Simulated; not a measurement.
# AgF11MgZr2, r2SCAN: a self-consistent calculation at fixed positions

Program: an electronic-structure code (development build), plane waves with its own PAW datasets. The cell is a known structure type with other elements put in, at an estimated volume. It was generated, and needn't be a real material.

## Input

Lengths are in Å, energies in eV and positions fractional. Keys for the starting density, mixing and convergence are left out.

```yaml
crystal:
  lattice:
    - [4.671201, 3.492286, 0.0]
    - [4.671201, -3.492286, 0.0]
    - [3.383536, 0.0, -7.021068]
  atoms:
    - { symbol: Ag, position: [0.0, 0.0, 0.0] }
    - { symbol: F, position: [0.233, 0.8, 0.6902] }
    - { symbol: F, position: [0.2, 0.767, 0.3098] }
    - { symbol: F, position: [0.767, 0.2, 0.3098] }
    - { symbol: F, position: [0.8, 0.233, 0.6902] }
    - { symbol: Mg, position: [0.0, 0.0, 0.5] }
    - { symbol: F, position: [0.2777, 0.2777, 0.8882] }
    - { symbol: F, position: [0.7223, 0.7223, 0.1118] }
    - { symbol: F, position: [0.3369, 0.6631, 0.0] }
    - { symbol: F, position: [0.6631, 0.3369, 0.0] }
    - { symbol: Zr, position: [0.5068, 0.5068, 0.7637] }
    - { symbol: Zr, position: [0.4932, 0.4932, 0.2363] }
    - { symbol: F, position: [0.2556, 0.2556, 0.3457] }
    - { symbol: F, position: [0.7444, 0.7444, 0.6543] }
    - { symbol: F, position: [0.5, 0.5, 0.5] }
kpoints:
  mp_grid: { grid: [4, 4, 3], shift: [0.0, 0.0, 0.5] }
magnetization:
  spin_polarized: false
scf:
  occupations: { method: fermi_dirac }
  lower_state_search: "off"
hamiltonian:
  pseudopotentials: { kind: paw }
  xc: r2scan
basis:
  ecutwfc: 500
```

## Result

- Free energy: -26849.6347 eV per cell, -1789.9756 eV per atom (its zero depends on the PAW datasets)
- Energy extrapolated to zero smearing: -26849.6347 eV per cell
- Valence electrons: 130
- k-points at the start of the run: 17
- Spin: not polarised

Electrons near each atom are the smooth valence density's integral over a sphere (radii in Å: Ag 1.40, F 0.96, Mg 1.40, Zr 1.40). The spheres may overlap, only waves up to 11 Å⁻¹ are summed, and the values aren't ionic charges.

| Atom | Electrons |
|---|---|
| Ag 1 | 17.81 |
| F 2 | 6.76 |
| F 3 | 6.76 |
| F 4 | 6.76 |
| F 5 | 6.76 |
| Mg 6 | 8.89 |
| F 7 | 6.77 |
| F 8 | 6.77 |
| F 9 | 6.80 |
| F 10 | 6.80 |
| Zr 11 | 10.40 |
| Zr 12 | 10.40 |
| F 13 | 6.77 |
| F 14 | 6.77 |
| F 15 | 6.81 |

Long-wave Fourier components of the smooth valence density, as its integral over the cell times exp(-iG·r), in electrons:

| h k l | d, Å | Re | Im |
|---|---|---|---|
| 0 0 1 | 7.021 | 9.66 | 0.00 |
| 0 1 0 | 5.375 | -3.52 | 0.00 |
| 1 0 0 | 5.375 | -3.52 | 0.00 |
| 0 1 1 | 4.987 | 0.04 | 0.00 |
| 1 0 1 | 4.987 | 0.04 | 0.00 |
| 1 1 1 | 4.595 | 8.42 | 0.00 |
| 1 1 0 | 4.208 | 57.3 | 0.00 |
| 0 1 -1 | 3.791 | 4.65 | 0.00 |
| 1 0 -1 | 3.791 | 4.65 | 0.00 |
| 1 1 2 | 3.561 | 3.44 | 0.00 |
| 0 0 2 | 3.510 | 6.24 | 0.00 |
| 1 -1 0 | 3.492 | 37.1 | 0.00 |
| 0 1 2 | 3.403 | 40.1 | 0.00 |
| 1 0 2 | 3.403 | 40.1 | 0.00 |

This state isn't known to be the ground state.
